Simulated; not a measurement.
# Mo2As4, PBE: a self-consistent calculation at fixed positions

Program: an electronic-structure code (development build), plane waves with its own PAW datasets. The cell is a slab in vacuum. It was generated, and needn't be a real material.

## Input

Lengths are in Å, energies in eV and positions fractional. Keys for the starting density, mixing and convergence are left out.

```yaml
crystal:
  lattice:
    - [6.770179, 0.0, 0.0]
    - [1.744971, -6.786843, 0.0]
    - [0.0, 0.0, 18.26296796]
  atoms:
    - { symbol: Mo, position: [0.657802, 0.690335, 0.46542271] }
    - { symbol: Mo, position: [0.681378, 0.332308, 0.53457729] }
    - { symbol: As, position: [0.84857, 0.004982, 0.50152505] }
    - { symbol: As, position: [0.453628, 0.053803, 0.51990642] }
    - { symbol: As, position: [0.380601, 0.596469, 0.49226807] }
    - { symbol: As, position: [0.014745, 0.418643, 0.51212682] }
kpoints:
  mp_grid: { grid: [3, 3, 1], shift: [0.0, 0.0, 0.0] }
magnetization:
  spin_polarized: false
scf:
  occupations: { method: fermi_dirac, width: 0.0139 }
  lower_state_search: "off"
hamiltonian:
  pseudopotentials: { kind: paw }
  xc: pbe
efield:
  axis: 3
  dipole_correction: true
basis:
  ecutwfc: 420
```

## Result

- Free energy: -29329.2859 eV per cell, -4888.2143 eV per atom (its zero depends on the PAW datasets)
- Energy extrapolated to zero smearing: -29329.2808 eV per cell
- Valence electrons: 88
- k-points at the start of the run: 5
- Spin: not polarised

Electrons near each atom are the smooth valence density's integral over a sphere (radii in Å: Mo 1.40, As 1.40). The spheres may overlap, only waves up to 11 Å⁻¹ are summed, and the values aren't ionic charges.

| Atom | Electrons |
|---|---|
| Mo 1 | 12.60 |
| Mo 2 | 12.62 |
| As 3 | 13.98 |
| As 4 | 13.78 |
| As 5 | 14.29 |
| As 6 | 13.82 |

Long-wave Fourier components of the smooth valence density, as its integral over the cell times exp(-iG·r), in electrons:

| h k l | d, Å | Re | Im |
|---|---|---|---|
| 0 0 1 | 18.263 | -85.9 | 2.41 |
| 0 0 2 | 9.132 | 79.9 | -4.59 |
| 0 1 0 | 6.787 | -7.13 | -3.16 |
| 1 0 0 | 6.557 | -13.2 | 17.7 |
| 0 1 1 | 6.362 | 12.8 | 4.13 |
| 0 1 -1 | 6.362 | 0.90 | 2.03 |
| 1 0 1 | 6.171 | 12.5 | -16.7 |
| 1 0 -1 | 6.171 | 12.8 | -17.3 |
| 0 0 3 | 6.088 | -71.2 | 6.36 |
| 0 1 2 | 5.447 | -17.1 | -4.89 |
| 0 1 -2 | 5.447 | 5.18 | -0.85 |
| 1 1 0 | 5.441 | 0.66 | -2.74 |
| 1 0 2 | 5.326 | -10.8 | 14.4 |
| 1 0 -2 | 5.326 | -11.5 | 15.6 |

This state isn't known to be the ground state.
